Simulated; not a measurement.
# Zn2O2, PBE: a self-consistent calculation at fixed positions

Program: an electronic-structure code (development build), plane waves with its own PAW datasets. The cell is disordered. It was generated, and needn't be a real material.

## Input

Lengths are in Å, energies in eV and positions fractional. Keys for the starting density, mixing and convergence are left out.

```yaml
crystal:
  lattice:
    - [3.316992, 0.380475, 0.038182]
    - [0.064242, 3.859943, 0.718499]
    - [-0.610004, -0.425073, 4.12548]
  atoms:
    - { symbol: Zn, position: [0.098594, 0.734014, 0.309184] }
    - { symbol: Zn, position: [0.583692, 0.153279, 0.605268] }
    - { symbol: O, position: [0.610556, 0.437229, 0.071781] }
    - { symbol: O, position: [0.132553, 0.229889, 0.981511] }
kpoints:
  mp_grid: { grid: [6, 5, 4], shift: [0.0, 0.5, 0.0] }
magnetization:
  spin_polarized: false
scf:
  occupations: { method: fermi_dirac }
  lower_state_search: "off"
hamiltonian:
  pseudopotentials: { kind: paw }
  xc: pbe
basis:
  ecutwfc: 420
```

## Result

- Free energy: -7767.1757 eV per cell, -1941.7939 eV per atom (its zero depends on the PAW datasets)
- Energy extrapolated to zero smearing: -7767.1549 eV per cell
- Valence electrons: 36
- k-points at the start of the run: 62
- Spin: not polarised

Electrons near each atom are the smooth valence density's integral over a sphere (radii in Å: Zn 1.40, O 0.95). The spheres may overlap, only waves up to 11 Å⁻¹ are summed, and the values aren't ionic charges.

| Atom | Electrons |
|---|---|
| Zn 1 | 11.01 |
| Zn 2 | 10.99 |
| O 3 | 5.39 |
| O 4 | 5.39 |

Long-wave Fourier components of the smooth valence density, as its integral over the cell times exp(-iG·r), in electrons:

| h k l | d, Å | Re | Im |
|---|---|---|---|
| 0 0 1 | 4.127 | -1.55 | -4.69 |
| 0 1 0 | 3.874 | 0.53 | -5.14 |
| 1 0 0 | 3.269 | -0.90 | -1.17 |
| 0 1 1 | 2.975 | 5.11 | 2.07 |
| 1 0 -1 | 2.784 | 8.25 | 6.44 |
| 1 1 0 | 2.697 | 4.52 | 10.3 |
| 0 1 -1 | 2.695 | -17.2 | -8.24 |
| 1 0 1 | 2.387 | -2.11 | -9.81 |
| 1 -1 0 | 2.339 | -6.72 | -9.56 |
| 1 1 -1 | 2.323 | -1.34 | -6.14 |
| 1 -1 -1 | 2.204 | 15.3 | 3.40 |
| 1 1 1 | 2.197 | 1.14 | -16.2 |
| 0 0 2 | 2.064 | 1.54 | -3.52 |
| 0 2 0 | 1.937 | -9.03 | -5.88 |

This state isn't known to be the ground state.
